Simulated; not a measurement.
# Ru2FeGeS4, a composed functional: a self-consistent calculation at fixed positions

Program: an electronic-structure code (development build), plane waves with its own PAW datasets. The cell is a known structure type with other elements put in, at an estimated volume. It was generated, and needn't be a real material.

## Input

Lengths are in Å, energies in eV and positions fractional. Keys for the starting density, mixing and convergence are left out.

```yaml
crystal:
  lattice:
    - [0.0, 5.41249, 0.0]
    - [5.41249, 0.0, 0.0]
    - [2.706245, 2.706245, -5.34134]
  atoms:
    - { symbol: Ru, position: [0.75, 0.25, 0.5] }
    - { symbol: Ru, position: [0.25, 0.75, 0.5] }
    - { symbol: Fe, position: [0.0, 0.0, 0.0] }
    - { symbol: Ge, position: [0.5, 0.5, 0.0] }
    - { symbol: S, position: [0.1345, 0.1345, 0.249] }
    - { symbol: S, position: [0.8655, 0.3835, 0.751] }
    - { symbol: S, position: [0.6165, 0.6165, 0.249] }
    - { symbol: S, position: [0.3835, 0.8655, 0.751] }
kpoints:
  mp_grid: { grid: [4, 4, 4], shift: [0.0, 0.0, 0.0] }
magnetization:
  spin_polarized: false
scf:
  occupations: { method: fermi_dirac }
  lower_state_search: "off"
hamiltonian:
  pseudopotentials: { kind: paw }
  xc: { exchange: { rpw86: 0.73, slater: 0.27 }, correlation: pbesol }
basis:
  ecutwfc: 420
```

## Result

- Free energy: -24124.3669 eV per cell, -3015.5459 eV per atom (its zero depends on the PAW datasets)
- Energy extrapolated to zero smearing: -24124.2208 eV per cell
- Valence electrons: 86
- k-points at the start of the run: 13
- Spin: not polarised

Electrons near each atom are the smooth valence density's integral over a sphere (radii in Å: Ru 1.40, Fe 1.40, Ge 1.40, S 1.32). The spheres may overlap, only waves up to 11 Å⁻¹ are summed, and the values aren't ionic charges.

| Atom | Electrons |
|---|---|
| Ru 1 | 15.21 |
| Ru 2 | 15.21 |
| Fe 3 | 15.48 |
| Ge 4 | 13.26 |
| S 5 | 5.54 |
| S 6 | 5.54 |
| S 7 | 5.54 |
| S 8 | 5.54 |

Long-wave Fourier components of the smooth valence density, as its integral over the cell times exp(-iG·r), in electrons:

| h k l | d, Å | Re | Im |
|---|---|---|---|
| 0 0 1 | 5.341 | -0.52 | 0.00 |
| 0 1 0 | 4.828 | 1.44 | 0.00 |
| 0 1 1 | 4.828 | 1.44 | 0.00 |
| 1 0 0 | 4.828 | 1.44 | 0.00 |
| 1 0 1 | 4.828 | 1.44 | 0.00 |
| 1 1 1 | 3.827 | 0.56 | 0.00 |
| 1 -1 0 | 3.827 | 0.56 | 0.00 |
| 1 1 0 | 3.111 | 41.3 | -10.9 |
| 1 1 2 | 3.111 | 41.3 | 10.9 |
| 1 -1 1 | 3.111 | 41.3 | -10.9 |
| 1 -1 -1 | 3.111 | 41.3 | 10.9 |
| 0 1 2 | 2.975 | 2.24 | 0.00 |
| 0 1 -1 | 2.975 | 2.24 | 0.00 |
| 1 0 2 | 2.975 | 2.24 | 0.00 |

This state isn't known to be the ground state.
